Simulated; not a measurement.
# Hg2Yb, PBE: a self-consistent calculation at fixed positions

Program: an electronic-structure code (development build), plane waves with its own PAW datasets. The cell is strained, with displaced atoms. It was generated, and needn't be a real material.

## Input

Lengths are in Å, energies in eV and positions fractional. Keys for the starting density, mixing and convergence are left out.

```yaml
crystal:
  lattice:
    - [2.518325, 4.165011, -0.086178]
    - [-2.415996, 4.105931, 0.045858]
    - [-0.095305, -0.016803, 3.587757]
  atoms:
    - { symbol: Hg, position: [0.315846, 0.321681, 0.458355] }
    - { symbol: Hg, position: [0.659598, 0.657664, 0.511059] }
    - { symbol: Yb, position: [0.007694, 0.016708, 0.96947] }
kpoints:
  mp_grid: { grid: [4, 4, 5], shift: [0.5, 0.0, 0.5] }
magnetization:
  spin_polarized: false
scf:
  occupations: { method: fermi_dirac }
  lower_state_search: "off"
hamiltonian:
  pseudopotentials: { kind: paw }
  xc: pbe
basis:
  ecutwfc: 420
```

## Result

- Free energy: -41423.1141 eV per cell, -13807.7047 eV per atom (its zero depends on the PAW datasets)
- Energy extrapolated to zero smearing: -41423.0539 eV per cell
- Valence electrons: 64
- k-points at the start of the run: 40
- Spin: not polarised

Electrons near each atom are the smooth valence density's integral over a sphere (radii in Å: Hg 1.40, Yb 1.40). The spheres may overlap, only waves up to 11 Å⁻¹ are summed, and the values aren't ionic charges.

| Atom | Electrons |
|---|---|
| Hg 1 | 18.70 |
| Hg 2 | 18.69 |
| Yb 3 | 22.00 |

Long-wave Fourier components of the smooth valence density, as the integral over the cell of the density times exp(-iG·r), in electrons:

| h k l | d, Å | Re | Im |
|---|---|---|---|
| 1 0 0 | 4.279 | 4.65 | -2.08 |
| 0 1 0 | 4.189 | 3.87 | -3.02 |
| 1 1 0 | 4.134 | 2.58 | -5.29 |
| 0 0 1 | 3.584 | -10.3 | 0.75 |
| 1 0 -1 | 2.818 | 29.8 | -4.04 |
| 0 1 1 | 2.780 | 23.5 | 2.64 |
| 1 1 -1 | 2.720 | 23.4 | -4.81 |
| 1 1 1 | 2.697 | 30.0 | 4.17 |
| 1 0 1 | 2.681 | 22.2 | 3.43 |
| 0 1 -1 | 2.670 | 28.7 | -4.90 |
| 1 -1 0 | 2.464 | 34.9 | 1.06 |
| 2 1 0 | 2.430 | 33.6 | 1.52 |
| 1 2 0 | 2.381 | 32.8 | 0.45 |
| 2 0 0 | 2.139 | 3.36 | -2.70 |

This state isn't known to be the ground state.
